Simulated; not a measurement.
# MgAsF6, PBE with spin-orbit coupling: a self-consistent calculation at fixed positions

Program: an electronic-structure code (development build), plane waves with its own PAW datasets. The cell is a known structure type with other elements put in, at an estimated volume. It was generated, and needn't be a real material.

## Input

Lengths are in Å, energies in eV and positions fractional. Keys for the starting density, mixing and convergence are left out.

```yaml
crystal:
  lattice:
    - [3.400095, 1.963041, 2.243905]
    - [-3.400095, 1.963041, 2.243905]
    - [0.0, -3.926091, 2.243905]
  atoms:
    - { symbol: Mg, position: [0.5, 0.50001, 0.5] }
    - { symbol: As, position: [0.0, 0.0, 0.0] }
    - { symbol: F, position: [0.2673, 0.2254, 0.9216] }
    - { symbol: F, position: [0.9216, 0.2673, 0.2254] }
    - { symbol: F, position: [0.2254, 0.9216, 0.2673] }
    - { symbol: F, position: [0.7327, 0.7746, 0.0784] }
    - { symbol: F, position: [0.0784, 0.7327, 0.7746] }
    - { symbol: F, position: [0.7746, 0.0784, 0.7327] }
kpoints:
  mp_grid: { grid: [4, 4, 4], shift: [0.5, 0.5, 0.5] }
magnetization:
  noncollinear: true
  spin_orbit: true
scf:
  occupations: { method: methfessel_paxton, width: 0.0131 }
hamiltonian:
  pseudopotentials: { kind: paw_fr }
  xc: pbe
basis:
  ecutwfc: 420
```

## Result

- Free energy: -11624.9613 eV per cell, -1453.1202 eV per atom (its zero depends on the PAW datasets)
- Energy extrapolated to zero smearing: -11624.9613 eV per cell
- Valence electrons: 67
- k-points at the start of the run: 12
- Spin: spinor wavefunctions, with every site's spin moment under 0.01 μB

Electrons near each atom are the smooth valence density's integral over a sphere (radii in Å: Mg 1.40, As 1.40, F 0.96). The spheres may overlap, only waves up to 11 Å⁻¹ are summed, and the values aren't ionic charges.

| Atom | Electrons |
|---|---|
| Mg 1 | 8.61 |
| As 2 | 21.89 |
| F 3 | 6.96 |
| F 4 | 6.96 |
| F 5 | 6.96 |
| F 6 | 6.96 |
| F 7 | 6.96 |
| F 8 | 6.96 |

Long-wave Fourier components of the smooth valence density, as its integral over the cell times exp(-iG·r), in electrons:

| h k l | d, Å | Re | Im |
|---|---|---|---|
| 0 1 0 | 4.432 | 15.3 | 0.00 |
| 1 0 0 | 4.432 | 15.3 | 0.00 |
| 0 0 1 | 4.432 | 15.3 | 0.00 |
| 1 -1 0 | 3.400 | 18.6 | 0.00 |
| 0 1 -1 | 3.400 | 18.6 | 0.00 |
| 1 0 -1 | 3.400 | 18.6 | 0.00 |
| 0 1 1 | 2.922 | 16.3 | 0.00 |
| 1 0 1 | 2.922 | 16.3 | 0.00 |
| 1 1 0 | 2.922 | 16.3 | 0.00 |
| 1 1 -1 | 2.698 | 10.6 | 0.00 |
| 1 -1 1 | 2.698 | 10.6 | 0.00 |
| 1 -1 -1 | 2.698 | 10.6 | 0.00 |
| 1 1 1 | 2.244 | -21.3 | 0.00 |
| 0 2 0 | 2.216 | 1.79 | 0.00 |

This state isn't known to be the ground state.
